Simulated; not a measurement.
# PLiS4In, HSE06: a self-consistent calculation at fixed positions

Program: an electronic-structure code (development build), plane waves with its own PAW datasets. The cell is a known structure type with other elements put in, at an estimated volume. It was generated, and needn't be a real material.

## Input

Lengths are in Å, energies in eV and positions fractional. Keys for the starting density, mixing and convergence are left out.

```yaml
crystal:
  lattice:
    - [0.0, 5.901859, 0.0]
    - [5.901859, 0.0, 0.0]
    - [2.950929, 2.950929, -4.584278]
  atoms:
    - { symbol: P, position: [0.75, 0.25, 0.5] }
    - { symbol: Li, position: [0.5, 0.5, 0.0] }
    - { symbol: S, position: [0.412, 0.9223, 0.7304] }
    - { symbol: S, position: [0.0777, 0.1424, 0.2696] }
    - { symbol: S, position: [0.8576, 0.3473, 0.7304] }
    - { symbol: S, position: [0.6527, 0.588, 0.2696] }
    - { symbol: In, position: [0.0, 0.0, 0.0] }
kpoints:
  mp_grid: { grid: [2, 2, 2], shift: [0, 0, 0] }
magnetization:
  spin_polarized: false
scf:
  occupations: { method: gaussian, width: 0.1565 }
hamiltonian:
  pseudopotentials: { kind: paw }
  xc: hse06
basis:
  ecutwfc: 420
```

## Result

The hybrid ran on the mesh above. Its free energy and density were then corrected to a 4×4×4 mesh, by adding the change that a PBE run showed between the two meshes.

- Free energy: -10175.6367 eV per cell, -1453.6624 eV per atom (its zero depends on the PAW datasets)
- Valence electrons: 45
- k-points at the start of the run: 4
- Spin: not polarised

Electrons near each atom are the smooth valence density's integral over a sphere (radii in Å: P 1.39, Li 1.40, S 1.32, In 1.40). The spheres may overlap, only waves up to 11 Å⁻¹ are summed, and the values aren't ionic charges.

| Atom | Electrons |
|---|---|
| P 1 | 5.27 |
| Li 2 | 2.74 |
| S 3 | 5.50 |
| S 4 | 5.50 |
| S 5 | 5.50 |
| S 6 | 5.50 |
| In 7 | 11.64 |

Long-wave Fourier components of the smooth valence density, as its integral over the cell times exp(-iG·r), in electrons:

| h k l | d, Å | Re | Im |
|---|---|---|---|
| 0 1 1 | 4.963 | 8.24 | 5.89 |
| 1 0 1 | 4.963 | 8.24 | -5.89 |
| 0 1 0 | 4.963 | 8.24 | -5.89 |
| 1 0 0 | 4.963 | 8.24 | 5.89 |
| 0 0 1 | 4.584 | 6.97 | 0.00 |
| 1 1 1 | 4.173 | 8.11 | 0.00 |
| 1 -1 0 | 4.173 | 8.11 | 0.00 |
| 1 1 0 | 3.086 | 11.3 | -10.5 |
| 1 1 2 | 3.086 | 11.3 | 10.5 |
| 1 -1 1 | 3.086 | 11.3 | -10.5 |
| 1 -1 -1 | 3.086 | 11.3 | 10.5 |
| 0 2 1 | 2.951 | 1.47 | 0.00 |
| 2 0 1 | 2.951 | 1.47 | 0.00 |
| 0 1 2 | 2.714 | 4.86 | -0.14 |

This state isn't known to be the ground state.
